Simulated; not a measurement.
# NGeCa3, PBE: a self-consistent calculation at fixed positions

Program: an electronic-structure code (development build), plane waves with its own PAW datasets. The cell is strained, with displaced atoms. It was generated, and needn't be a real material.

## Input

Lengths are in Å, energies in eV and positions fractional. Keys for the starting density, mixing and convergence are left out.

```yaml
crystal:
  lattice:
    - [4.73192, -0.054244, -0.053197]
    - [-0.054244, 4.912646, -0.062568]
    - [-0.053197, -0.062568, 4.477553]
  atoms:
    - { symbol: "N", position: [0.479911, 0.510141, 0.506743] }
    - { symbol: Ge, position: [0.000657, 0.994294, 0.982082] }
    - { symbol: Ca, position: [0.006262, 0.524504, 0.515592] }
    - { symbol: Ca, position: [0.487553, 0.987939, 0.50489] }
    - { symbol: Ca, position: [0.513376, 0.490036, 0.034509] }
kpoints:
  mp_grid: { grid: [4, 4, 4], shift: [0.0, 0.5, 0.0] }
magnetization:
  spin_polarized: false
scf:
  occupations: { method: fermi_dirac }
  lower_state_search: "off"
hamiltonian:
  pseudopotentials: { kind: paw }
  xc: pbe
basis:
  ecutwfc: 420
```

## Result

- Free energy: -10132.8261 eV per cell, -2026.5652 eV per atom (its zero depends on the PAW datasets)
- Energy extrapolated to zero smearing: -10132.7807 eV per cell
- Valence electrons: 49
- k-points at the start of the run: 32
- Spin: not polarised

Electrons near each atom are the smooth valence density's integral over a sphere (radii in Å: N 1.02, Ge 1.40, Ca 1.40). The spheres may overlap, only waves up to 11 Å⁻¹ are summed, and the values aren't ionic charges.

| Atom | Electrons |
|---|---|
| N 1 | 4.86 |
| Ge 2 | 12.81 |
| Ca 3 | 8.64 |
| Ca 4 | 8.58 |
| Ca 5 | 8.75 |

Long-wave Fourier components of the smooth valence density, as its integral over the cell times exp(-iG·r), in electrons:

| h k l | d, Å | Re | Im |
|---|---|---|---|
| 0 1 0 | 4.910 | -0.18 | 2.02 |
| 1 0 0 | 4.730 | -0.13 | -0.89 |
| 0 0 1 | 4.476 | -0.33 | 0.88 |
| 1 -1 0 | 3.446 | 8.12 | -1.30 |
| 1 1 0 | 3.368 | 8.31 | 0.69 |
| 0 1 -1 | 3.353 | 8.33 | -3.57 |
| 1 0 -1 | 3.290 | 7.90 | -1.04 |
| 0 1 1 | 3.264 | 7.73 | 0.26 |
| 1 0 1 | 3.213 | 8.13 | 4.28 |
| 1 1 -1 | 2.738 | 21.2 | 0.40 |
| 1 -1 1 | 2.733 | 21.1 | -1.74 |
| 1 -1 -1 | 2.728 | 21.2 | -0.51 |
| 1 1 1 | 2.647 | 20.4 | -0.80 |
| 0 2 0 | 2.455 | 25.0 | 0.08 |

This state isn't known to be the ground state.
